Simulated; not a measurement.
# CrF3, r2SCAN +U: a self-consistent calculation at fixed positions

Program: an electronic-structure code (development build), plane waves with its own PAW datasets. The cell is a known structure type with other elements put in, at an estimated volume. It was generated, and needn't be a real material.

## Input

Lengths are in Å, energies in eV and positions fractional. Keys for the starting density, mixing and convergence are left out.

```yaml
crystal:
  lattice:
    - [3.81332662, 0.0, 0.0]
    - [0.0, 3.81332662, 0.0]
    - [0.0, 0.0, 3.81332662]
  atoms:
    - { symbol: Cr, position: [0.0, 0.0, 0.0], spin: 3.0 }
    - { symbol: F, position: [0.5, 0.0, 0.0] }
    - { symbol: F, position: [0.0, 0.5, 0.0] }
    - { symbol: F, position: [0.0, 0.0, 0.5] }
kpoints:
  mp_grid: { grid: [5, 5, 5], shift: [0.0, 0.0, 0.0] }
magnetization:
  spin_polarized: true
scf:
  occupations: { method: gaussian, width: 0.0138 }
hamiltonian:
  pseudopotentials: { kind: paw }
  xc: r2scan
  hubbard:
    projectors: all-electron-ortho-atomic
    sites: [{ species: Cr, l: d, u_eff: 6.02 }]
basis:
  ecutwfc: 500
```

## Result

- Free energy: -5812.7067 eV per cell, -1453.1767 eV per atom (its zero depends on the PAW datasets)
- Energy extrapolated to zero smearing: -5812.7067 eV per cell
- Valence electrons: 35
- k-points at the start of the run: 10
- Spin: collinear
- Total spin moment of the cell: about 3.0 μB

Electrons near each atom are the smooth valence density's integral over a sphere (radii in Å: Cr 1.40, F 0.96). The spheres may overlap, only waves up to 11 Å⁻¹ are summed, and the values aren't ionic charges. The spin moments are the program's own, from other spheres that don't overlap.

| Atom | Electrons | Spin moment, μB |
|---|---|---|
| Cr 1 | 14.04 | 2.44 |
| F 2 | 6.82 | 0.01 |
| F 3 | 6.82 | 0.01 |
| F 4 | 6.82 | 0.01 |

Eigenvalues of the Hubbard occupation matrices (spin up; spin down):

- Cr 1 3d: 0.20 0.20 0.97 0.97 0.97; 0.06 0.06 0.06 0.17 0.17

Long-wave Fourier components of the smooth valence density, as the integral over the cell of the density times exp(-iG·r), in electrons:

| h k l | d, Å | Re | Im |
|---|---|---|---|
| 0 0 1 | 3.813 | 16.3 | 0.00 |
| 0 1 0 | 3.813 | 16.3 | 0.00 |
| 1 0 0 | 3.813 | 16.3 | 0.00 |
| 0 1 1 | 2.696 | 3.27 | 0.00 |
| 0 1 -1 | 2.696 | 3.27 | 0.00 |
| 1 0 1 | 2.696 | 3.27 | 0.00 |
| 1 0 -1 | 2.696 | 3.27 | 0.00 |
| 1 1 0 | 2.696 | 3.27 | 0.00 |
| 1 -1 0 | 2.696 | 3.27 | 0.00 |
| 1 1 1 | 2.202 | -6.03 | 0.00 |
| 1 1 -1 | 2.202 | -6.03 | 0.00 |
| 1 -1 1 | 2.202 | -6.03 | 0.00 |
| 1 -1 -1 | 2.202 | -6.03 | 0.00 |
| 0 0 2 | 1.907 | 17.7 | 0.00 |

This state isn't known to be the ground state.
